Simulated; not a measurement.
# Se4Cr3, PBE: a self-consistent calculation at fixed positions

Program: an electronic-structure code (development build), plane waves with its own PAW datasets. The cell is a crystal's, with a point defect. It was generated, and needn't be a real material.

## Input

Lengths are in Å, energies in eV and positions fractional. Keys for the starting density, mixing and convergence are left out.

```yaml
crystal:
  lattice:
    - [0.010784, 3.529305, 0.009619]
    - [5.763811, 0.017913, 0.019202]
    - [-2.746174, 1.74035, -5.71279]
  atoms:
    - { symbol: Se, position: [0.989154, 0.03488, 0.027392] }
    - { symbol: Cr, position: [0.266116, 0.731424, 0.484304], spin: 3, spin_axis: [-0.41779, 0.26477, -0.86911] }
    - { symbol: Cr, position: [0.719283, 0.276319, 0.536001], spin: -3, spin_axis: [-0.41779, 0.26477, -0.86911] }
    - { symbol: Se, position: [0.338193, 0.9978, 0.294932] }
    - { symbol: Cr, position: [0.665536, 0.994517, 0.714578], spin: 3, spin_axis: [-0.41779, 0.26477, -0.86911] }
    - { symbol: Se, position: [0.936944, 0.428987, 0.23884] }
    - { symbol: Se, position: [0.125154, 0.553223, 0.766485] }
kpoints:
  mp_grid: { grid: [5, 4, 3], shift: [0.0, 0.0, 0.0] }
magnetization:
  noncollinear: true
  spin_orbit: false
scf:
  occupations: { method: fermi_dirac, width: 0.0325 }
hamiltonian:
  pseudopotentials: { kind: paw }
  xc: pbe
basis:
  ecutwfc: 420
```

## Result

- Free energy: -32005.3793 eV per cell, -4572.1970 eV per atom (its zero depends on the PAW datasets)
- Energy extrapolated to zero smearing: -32005.3688 eV per cell
- Valence electrons: 106
- k-points at the start of the run: 31
- Spin: spinor wavefunctions
- Total spin moment of the cell: about (0.9, -0.6, 1.9) μB

Electrons near each atom are the smooth valence density's integral over a sphere (radii in Å: Se 1.40, Cr 1.40). The spheres may overlap, only waves up to 11 Å⁻¹ are summed, and the values aren't ionic charges. The spin moments are the program's own, under a smooth weight round each atom that overlaps its neighbours', so an atom can show some of a neighbour's spin and they needn't add up to the total.

| Atom | Electrons | Spin moment (x, y, z), μB |
|---|---|---|
| Se 1 | 15.67 | 0.01, -0.01, 0.02 |
| Cr 2 | 13.82 | 0.86, -0.54, 1.78 |
| Cr 3 | 13.84 | 0.92, -0.58, 1.92 |
| Se 4 | 15.45 | 0.02, -0.01, 0.04 |
| Cr 5 | 13.54 | -0.93, 0.59, -1.93 |
| Se 6 | 15.60 | 0.00, 0.00, 0.00 |
| Se 7 | 15.32 | 0.01, 0.00, 0.01 |

Long-wave Fourier components of the smooth valence density, as its integral over the cell times exp(-iG·r), in electrons:

| h k l | d, Å | Re | Im |
|---|---|---|---|
| 0 0 1 | 5.708 | -14.7 | -2.39 |
| 0 1 0 | 5.185 | 10.4 | -3.68 |
| 0 1 -1 | 5.104 | 15.0 | 1.33 |
| 1 0 0 | 3.377 | 16.4 | -4.31 |
| 1 0 1 | 3.367 | 10.3 | -2.49 |
| 0 1 1 | 3.204 | 0.26 | -6.61 |
| 0 1 -2 | 3.147 | 18.1 | 1.49 |
| 1 1 0 | 3.018 | 6.98 | -0.92 |
| 1 -1 1 | 3.001 | 9.23 | 4.99 |
| 0 2 -1 | 2.881 | 10.4 | -3.29 |
| 0 0 2 | 2.854 | -10.8 | -3.43 |
| 1 1 1 | 2.674 | -38.0 | 1.47 |
| 1 -1 0 | 2.673 | -35.5 | 5.69 |
| 1 1 -1 | 2.662 | 26.4 | -2.89 |

This state isn't known to be the ground state.
